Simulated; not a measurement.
# Si2Ag2Gd, PBE: a self-consistent calculation at fixed positions

Program: an electronic-structure code (development build), plane waves with its own PAW datasets. The cell matches entry 1509806 of the Crystallography Open Database, at 1.029 times its volume per atom.

## Input

Lengths are in Å, energies in eV and positions fractional. Keys for the starting density, mixing and convergence are left out.

```yaml
crystal:
  lattice:
    - [0.0, 4.190237, 0.0]
    - [4.190237, 0.0, 0.0]
    - [2.095118, 2.095118, -5.405112]
  atoms:
    - { symbol: Si, position: [0.375, 0.375, 0.25] }
    - { symbol: Si, position: [0.625, 0.625, 0.75] }
    - { symbol: Ag, position: [0.75, 0.25, 0.5] }
    - { symbol: Ag, position: [0.25, 0.75, 0.5] }
    - { symbol: Gd, position: [0.0, 0.0, 0.0] }
kpoints:
  mp_grid: { grid: [5, 5, 4], shift: [0.0, 0.0, 0.0] }
magnetization:
  spin_polarized: false
scf:
  occupations: { method: fermi_dirac }
  lower_state_search: "off"
hamiltonian:
  pseudopotentials: { kind: paw }
  xc: pbe
basis:
  ecutwfc: 420
```

## Result

- Free energy: -25779.4455 eV per cell, -5155.8891 eV per atom (its zero depends on the PAW datasets)
- Energy extrapolated to zero smearing: -25779.0035 eV per cell
- Valence electrons: 64
- k-points at the start of the run: 33
- Spin: not polarised

Electrons near each atom are the smooth valence density's integral over a sphere (radii in Å: Si 1.40, Ag 1.40, Gd 1.40). The spheres may overlap, only waves up to 11 Å⁻¹ are summed, and the values aren't ionic charges.

| Atom | Electrons |
|---|---|
| Si 1 | 3.45 |
| Si 2 | 3.45 |
| Ag 3 | 18.38 |
| Ag 4 | 18.38 |
| Gd 5 | 15.78 |

Long-wave Fourier components of the smooth valence density, as its integral over the cell times exp(-iG·r), in electrons:

| h k l | d, Å | Re | Im |
|---|---|---|---|
| 0 0 1 | 5.405 | -18.3 | 0.00 |
| 0 1 0 | 3.907 | 9.99 | 0.00 |
| 0 1 1 | 3.907 | 9.99 | 0.00 |
| 1 0 0 | 3.907 | 9.99 | 0.00 |
| 1 0 1 | 3.907 | 9.99 | 0.00 |
| 1 1 1 | 2.963 | -12.6 | 0.00 |
| 1 -1 0 | 2.963 | -12.6 | 0.00 |
| 0 1 2 | 2.732 | 10.8 | 0.00 |
| 0 1 -1 | 2.732 | 10.8 | 0.00 |
| 1 0 2 | 2.732 | 10.8 | 0.00 |
| 1 0 -1 | 2.732 | 10.8 | 0.00 |
| 0 0 2 | 2.703 | 31.2 | 0.00 |
| 1 1 0 | 2.598 | 31.6 | 0.00 |
| 1 1 2 | 2.598 | 31.6 | 0.00 |

This state isn't known to be the ground state.
